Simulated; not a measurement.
# Al4O8H4, a composed functional: a self-consistent calculation at fixed positions

Program: an electronic-structure code (development build), plane waves with its own PAW datasets. The cell is strained, with displaced atoms. It was generated, and needn't be a real material.

## Input

Lengths are in Å, energies in eV and positions fractional. Keys for the starting density, mixing and convergence are left out.

```yaml
crystal:
  lattice:
    - [4.530285, 0.014579, 0.014006]
    - [0.031226, 9.604457, -0.023657]
    - [0.009055, -0.007141, 2.805104]
  atoms:
    - { symbol: Al, position: [0.046937, 0.853285, 0.734256] }
    - { symbol: Al, position: [0.959829, 0.145197, 0.255191] }
    - { symbol: Al, position: [0.544523, 0.644386, 0.253393] }
    - { symbol: Al, position: [0.450955, 0.355929, 0.745222] }
    - { symbol: O, position: [0.711464, 0.200169, 0.745366] }
    - { symbol: O, position: [0.28878, 0.799888, 0.247535] }
    - { symbol: O, position: [0.211203, 0.301976, 0.249755] }
    - { symbol: O, position: [0.787159, 0.698574, 0.741159] }
    - { symbol: O, position: [0.195029, 0.053449, 0.747687] }
    - { symbol: O, position: [0.793368, 0.944278, 0.246266] }
    - { symbol: O, position: [0.691705, 0.449627, 0.252443] }
    - { symbol: O, position: [0.304822, 0.551048, 0.764441] }
    - { symbol: H, position: [0.408346, 0.086228, 0.748448] }
    - { symbol: H, position: [0.592308, 0.910645, 0.250547] }
    - { symbol: H, position: [0.906546, 0.416275, 0.251749] }
    - { symbol: H, position: [0.08938, 0.587948, 0.735966] }
kpoints:
  mp_grid: { grid: [4, 2, 6], shift: [0.0, 0.0, 0.5] }
magnetization:
  spin_polarized: false
scf:
  occupations: { method: fermi_dirac, width: 0.0485 }
  lower_state_search: "off"
hamiltonian:
  pseudopotentials: { kind: paw }
  xc: { exchange: r2scan, correlation: pbe }
basis:
  ecutwfc: 500
```

## Result

- Free energy: -6793.9199 eV per cell, -424.6200 eV per atom (its zero depends on the PAW datasets)
- Energy extrapolated to zero smearing: -6793.9199 eV per cell
- Valence electrons: 64
- k-points at the start of the run: 24
- Spin: not polarised

Electrons near each atom are the smooth valence density's integral over a sphere (radii in Å: Al 1.40, O 0.95, H 0.66). The spheres may overlap, only waves up to 11 Å⁻¹ are summed, and the values aren't ionic charges.

| Atom | Electrons |
|---|---|
| Al 1 | 3.58 |
| Al 2 | 3.57 |
| Al 3 | 3.69 |
| Al 4 | 3.67 |
| O 5 | 5.90 |
| O 6 | 5.93 |
| O 7 | 5.92 |
| O 8 | 5.92 |
| O 9 | 5.99 |
| O 10 | 6.01 |
| O 11 | 5.99 |
| O 12 | 5.98 |
| H 13 | 0.93 |
| H 14 | 1.06 |
| H 15 | 0.92 |
| H 16 | 0.89 |

Long-wave Fourier components of the smooth valence density, as its integral over the cell times exp(-iG·r), in electrons:

| h k l | d, Å | Re | Im |
|---|---|---|---|
| 0 1 0 | 9.604 | -0.28 | 0.16 |
| 0 2 0 | 4.802 | -0.67 | 0.11 |
| 1 0 0 | 4.530 | -0.51 | 0.06 |
| 1 1 0 | 4.107 | 5.23 | -0.01 |
| 1 -1 0 | 4.087 | 5.79 | 0.25 |
| 1 2 0 | 3.306 | -0.67 | -0.23 |
| 1 -2 0 | 3.285 | -0.08 | 0.22 |
| 0 3 0 | 3.201 | -0.45 | 0.10 |
| 0 0 1 | 2.805 | -0.06 | -0.05 |
| 0 1 -1 | 2.696 | -0.45 | 0.06 |
| 0 1 1 | 2.689 | 0.06 | 0.17 |
| 1 3 0 | 2.623 | 4.91 | -0.30 |
| 1 -3 0 | 2.607 | 6.21 | -0.01 |
| 0 2 -1 | 2.427 | -19.3 | 0.08 |

This state isn't known to be the ground state.
